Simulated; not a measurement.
# Pb2IrTeO6, PBE: a self-consistent calculation at fixed positions

Program: an electronic-structure code (development build), plane waves with its own PAW datasets. The cell is a known structure type with other elements put in, then strained and with its atoms displaced. It was generated, and needn't be a real material.

## Input

Lengths are in Å, energies in eV and positions fractional. Keys for the starting density, mixing and convergence are left out.

```yaml
crystal:
  lattice:
    - [-2.93366, 2.840596, 4.020922]
    - [2.761274, -3.011726, 4.020033]
    - [2.95577, 3.033835, -4.141965]
  atoms:
    - { symbol: Pb, position: [0.225394, 0.761461, 0.492289] }
    - { symbol: Pb, position: [0.724922, 0.259397, 0.492535] }
    - { symbol: Ir, position: [0.960858, 0.943181, 0.920334] }
    - { symbol: Te, position: [0.455004, 0.505336, 0.988102] }
    - { symbol: O, position: [0.231632, 0.281866, 0.538384] }
    - { symbol: O, position: [0.273179, 0.749068, 0.019911] }
    - { symbol: O, position: [0.750729, 0.729961, 0.499897] }
    - { symbol: O, position: [0.722723, 0.291446, 0.996045] }
    - { symbol: O, position: [0.220867, 0.244293, 0.961069] }
    - { symbol: O, position: [0.760173, 0.73897, 0.027749] }
kpoints:
  mp_grid: { grid: [4, 4, 5], shift: [0.0, 0.0, 0.5] }
magnetization:
  spin_polarized: false
scf:
  occupations: { method: fermi_dirac }
  lower_state_search: "off"
hamiltonian:
  pseudopotentials: { kind: paw }
  xc: pbe
basis:
  ecutwfc: 420
```

## Result

- Free energy: -46121.8018 eV per cell, -4612.1802 eV per atom (its zero depends on the PAW datasets)
- Energy extrapolated to zero smearing: -46121.7442 eV per cell
- Valence electrons: 97
- k-points at the start of the run: 42
- Spin: not polarised

Electrons near each atom are the smooth valence density's integral over a sphere (radii in Å: Pb 1.40, Ir 1.40, Te 1.40, O 0.95). The spheres may overlap, only waves up to 11 Å⁻¹ are summed, and the values aren't ionic charges.

| Atom | Electrons |
|---|---|
| Pb 1 | 11.75 |
| Pb 2 | 11.75 |
| Ir 3 | 16.41 |
| Te 4 | 15.63 |
| O 5 | 5.73 |
| O 6 | 5.87 |
| O 7 | 5.89 |
| O 8 | 5.63 |
| O 9 | 5.76 |
| O 10 | 5.66 |

Long-wave Fourier components of the smooth valence density, as its integral over the cell times exp(-iG·r), in electrons:

| h k l | d, Å | Re | Im |
|---|---|---|---|
| 0 1 -1 | 4.836 | -3.29 | -0.41 |
| 1 0 -1 | 4.752 | -2.76 | -6.16 |
| 1 0 0 | 4.648 | 1.44 | 0.00 |
| 0 1 0 | 4.564 | -2.93 | 5.13 |
| 0 0 1 | 4.107 | 13.4 | 6.97 |
| 1 -1 0 | 4.081 | 15.0 | -2.41 |
| 1 1 -1 | 4.015 | 14.7 | 2.39 |
| 1 1 -2 | 2.961 | 24.6 | -5.70 |
| 1 -1 1 | 2.935 | 22.6 | 10.8 |
| 2 0 -1 | 2.864 | 22.0 | 8.34 |
| 0 2 -1 | 2.860 | 23.9 | -0.28 |
| 1 -1 -1 | 2.857 | 22.4 | -4.45 |
| 1 1 0 | 2.789 | 21.1 | 6.50 |
| 0 1 -2 | 2.531 | -5.92 | -3.37 |

This state isn't known to be the ground state.
